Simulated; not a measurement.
# O6Rb2Na4B2, PBE: a self-consistent calculation at fixed positions

Program: an electronic-structure code (development build), plane waves with its own PAW datasets. The cell is disordered. It was generated, and needn't be a real material.

## Input

Lengths are in Å, energies in eV and positions fractional. Keys for the starting density, mixing and convergence are left out.

```yaml
crystal:
  lattice:
    - [5.91423, -0.834344, 0.986233]
    - [0.513621, 5.5562, -0.508487]
    - [0.153611, 0.452968, 6.33724]
  atoms:
    - { symbol: O, position: [0.742085, 0.59187, 0.800483] }
    - { symbol: O, position: [0.652999, 0.33027, 0.71227] }
    - { symbol: O, position: [0.004915, 0.696066, 0.809057] }
    - { symbol: O, position: [0.269109, 0.828892, 0.719163] }
    - { symbol: Rb, position: [0.741618, 0.625696, 0.205641] }
    - { symbol: Rb, position: [0.058627, 0.208533, 0.884129] }
    - { symbol: O, position: [0.906953, 0.239558, 0.368528] }
    - { symbol: O, position: [0.169156, 0.067038, 0.234976] }
    - { symbol: Na, position: [0.531697, 0.048105, 0.495606] }
    - { symbol: Na, position: [0.245608, 0.40573, 0.415662] }
    - { symbol: Na, position: [0.270753, 0.702543, 0.053008] }
    - { symbol: Na, position: [0.527936, 0.147736, 0.029672] }
    - { symbol: B, position: [0.931583, 0.622543, 0.557296] }
    - { symbol: B, position: [0.869744, 0.944409, 0.59797] }
kpoints:
  mp_grid: { grid: [3, 3, 3], shift: [0.0, 0.5, 0.0] }
magnetization:
  spin_polarized: false
scf:
  occupations: { method: fermi_dirac }
  lower_state_search: "off"
hamiltonian:
  pseudopotentials: { kind: paw }
  xc: pbe
basis:
  ecutwfc: 420
```

## Result

- Free energy: -16179.1763 eV per cell, -1155.6555 eV per atom (its zero depends on the PAW datasets)
- Energy extrapolated to zero smearing: -16179.0905 eV per cell
- Valence electrons: 96
- k-points at the start of the run: 14
- Spin: not polarised

Electrons near each atom are the smooth valence density's integral over a sphere (radii in Å: O 0.95, Rb 1.40, Na 1.40, B 1.15). The spheres may overlap, only waves up to 11 Å⁻¹ are summed, and the values aren't ionic charges.

| Atom | Electrons |
|---|---|
| O 1 | 5.57 |
| O 2 | 5.47 |
| O 3 | 5.56 |
| O 4 | 5.49 |
| Rb 5 | 7.56 |
| Rb 6 | 7.57 |
| O 7 | 5.39 |
| O 8 | 5.45 |
| Na 9 | 8.47 |
| Na 10 | 8.48 |
| Na 11 | 8.40 |
| Na 12 | 8.40 |
| B 13 | 2.68 |
| B 14 | 2.25 |

Long-wave Fourier components of the smooth valence density, as its integral over the cell times exp(-iG·r), in electrons:

| h k l | d, Å | Re | Im |
|---|---|---|---|
| 0 0 1 | 6.256 | 1.56 | 3.54 |
| 1 0 0 | 5.948 | 2.34 | -3.41 |
| 0 1 0 | 5.592 | 0.14 | -4.60 |
| 1 0 1 | 4.747 | -6.05 | -1.37 |
| 1 -1 0 | 4.202 | -11.5 | -10.8 |
| 0 1 -1 | 4.183 | 6.12 | 10.2 |
| 0 1 1 | 4.155 | -8.55 | 5.50 |
| 1 0 -1 | 3.976 | 6.43 | -5.19 |
| 1 1 0 | 3.958 | -3.27 | -1.50 |
| 1 -1 1 | 3.717 | 10.2 | -15.7 |
| 1 1 1 | 3.528 | 5.04 | 1.15 |
| 1 -1 -1 | 3.296 | -11.7 | -0.97 |
| 1 1 -1 | 3.187 | 9.68 | -9.50 |
| 0 0 2 | 3.128 | -0.13 | 5.39 |

This state isn't known to be the ground state.
